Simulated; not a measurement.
# Al2W2O8, PBE: a self-consistent calculation at fixed positions

Program: an electronic-structure code (development build), plane waves with its own PAW datasets. The cell is a slab in vacuum. It was generated, and needn't be a real material.

## Input

Lengths are in Å, energies in eV and positions fractional. Keys for the starting density, mixing and convergence are left out.

```yaml
crystal:
  lattice:
    - [5.508786, 0.0, 0.0]
    - [0.155162, 4.692568, 0.0]
    - [0.0, 0.0, 15.317315]
  atoms:
    - { symbol: Al, position: [0.554202, 0.537912, 0.254692] }
    - { symbol: Al, position: [0.838973, 0.511954, 0.082716] }
    - { symbol: W, position: [0.355944, 0.983953, 0.09355] }
    - { symbol: W, position: [0.088505, 0.972574, 0.238389] }
    - { symbol: O, position: [0.282282, 0.701334, 0.288991] }
    - { symbol: O, position: [0.875252, 0.321748, 0.192707] }
    - { symbol: O, position: [0.110403, 0.307706, 0.022969] }
    - { symbol: O, position: [0.571911, 0.725976, 0.131307] }
    - { symbol: O, position: [0.377143, 0.205618, 0.198935] }
    - { symbol: O, position: [0.046426, 0.780234, 0.141774] }
    - { symbol: O, position: [0.770236, 0.869223, 0.310382] }
    - { symbol: O, position: [0.655412, 0.150928, 0.02792] }
kpoints:
  mp_grid: { grid: [3, 4, 1], shift: [0.0, 0.0, 0.0] }
magnetization:
  spin_polarized: false
scf:
  occupations: { method: fermi_dirac }
  lower_state_search: "off"
hamiltonian:
  pseudopotentials: { kind: paw }
  xc: pbe
basis:
  ecutwfc: 420
```

## Result

- Free energy: -26383.2614 eV per cell, -2198.6051 eV per atom (its zero depends on the PAW datasets)
- Energy extrapolated to zero smearing: -26383.2500 eV per cell
- Valence electrons: 82
- k-points at the start of the run: 7
- Spin: not polarised

Electrons near each atom are the smooth valence density's integral over a sphere (radii in Å: Al 1.40, W 1.40, O 0.95). The spheres may overlap, only waves up to 11 Å⁻¹ are summed, and the values aren't ionic charges.

| Atom | Electrons |
|---|---|
| Al 1 | 2.63 |
| Al 2 | 2.76 |
| W 3 | 12.95 |
| W 4 | 13.33 |
| O 5 | 5.85 |
| O 6 | 5.68 |
| O 7 | 5.51 |
| O 8 | 5.90 |
| O 9 | 5.75 |
| O 10 | 5.90 |
| O 11 | 5.51 |
| O 12 | 5.51 |

Long-wave Fourier components of the smooth valence density, as its integral over the cell times exp(-iG·r), in electrons:

| h k l | d, Å | Re | Im |
|---|---|---|---|
| 0 0 1 | 15.317 | 34.4 | -58.4 |
| 0 0 2 | 7.659 | -17.4 | -30.4 |
| 1 0 0 | 5.506 | 3.06 | -10.4 |
| 1 0 1 | 5.181 | -11.2 | -9.80 |
| 1 0 -1 | 5.181 | 5.54 | -0.85 |
| 0 0 3 | 5.106 | -4.56 | 1.18 |
| 0 1 0 | 4.693 | 20.3 | 3.16 |
| 0 1 1 | 4.487 | 16.2 | -22.9 |
| 0 1 -1 | 4.487 | -0.53 | 7.12 |
| 1 0 2 | 4.471 | -14.8 | 7.33 |
| 1 0 -2 | 4.471 | -1.35 | 0.91 |
| 0 1 2 | 4.001 | -7.63 | -18.8 |
| 0 1 -2 | 4.001 | -1.81 | -4.14 |
| 0 0 4 | 3.829 | 6.26 | -6.87 |

This state isn't known to be the ground state.
